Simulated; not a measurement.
# PdOs2Be2, r2SCAN: a self-consistent calculation at fixed positions

Program: an electronic-structure code (development build), plane waves with its own PAW datasets. The cell is a known structure type with other elements put in, at an estimated volume. It was generated, and needn't be a real material.

## Input

Lengths are in Å, energies in eV and positions fractional. Keys for the starting density, mixing and convergence are left out.

```yaml
crystal:
  lattice:
    - [1.573641, 2.725621, 0.0]
    - [-1.573641, 2.725621, 0.0]
    - [0.0, 0.0, 5.418527]
  atoms:
    - { symbol: Pd, position: [0.0, 0.0, 0.0] }
    - { symbol: Os, position: [0.33333, 0.33334, 0.2759] }
    - { symbol: Os, position: [0.66667, 0.66666, 0.7241] }
    - { symbol: Be, position: [0.33333, 0.33334, 0.622] }
    - { symbol: Be, position: [0.66667, 0.66666, 0.378] }
kpoints:
  mp_grid: { grid: [7, 7, 4], shift: [0.0, 0.0, 0.0] }
magnetization:
  spin_polarized: false
scf:
  occupations: { method: fermi_dirac }
  lower_state_search: "off"
hamiltonian:
  pseudopotentials: { kind: paw }
  xc: r2scan
basis:
  ecutwfc: 500
```

## Result

- Free energy: -29952.8347 eV per cell, -5990.5669 eV per atom (its zero depends on the PAW datasets)
- Energy extrapolated to zero smearing: -29952.7674 eV per cell
- Valence electrons: 54
- k-points at the start of the run: 28
- Spin: not polarised

Electrons near each atom are the smooth valence density's integral over a sphere (radii in Å: Pd 1.40, Os 1.40, Be 1.31). The spheres may overlap, only waves up to 11 Å⁻¹ are summed, and the values aren't ionic charges.

| Atom | Electrons |
|---|---|
| Pd 1 | 18.62 |
| Os 2 | 16.20 |
| Os 3 | 16.20 |
| Be 4 | 5.83 |
| Be 5 | 5.83 |

Long-wave Fourier components of the smooth valence density, as its integral over the cell times exp(-iG·r), in electrons:

| h k l | d, Å | Re | Im |
|---|---|---|---|
| 0 0 1 | 5.418 | 9.09 | 0.00 |
| 0 1 0 | 2.726 | 1.86 | 0.00 |
| 1 0 0 | 2.726 | 1.86 | 0.00 |
| 1 1 0 | 2.726 | 1.86 | 0.00 |
| 0 0 2 | 2.709 | -4.84 | 0.00 |
| 0 1 1 | 2.435 | -0.66 | 0.00 |
| 0 1 -1 | 2.435 | 22.8 | 0.00 |
| 1 0 1 | 2.435 | -0.66 | 0.00 |
| 1 0 -1 | 2.435 | 22.8 | 0.00 |
| 1 1 1 | 2.435 | 22.8 | 0.00 |
| 1 1 -1 | 2.435 | -0.66 | 0.00 |
| 0 1 2 | 1.921 | 14.0 | 0.00 |
| 0 1 -2 | 1.921 | 8.98 | 0.00 |
| 1 0 2 | 1.921 | 14.0 | 0.00 |

This state isn't known to be the ground state.
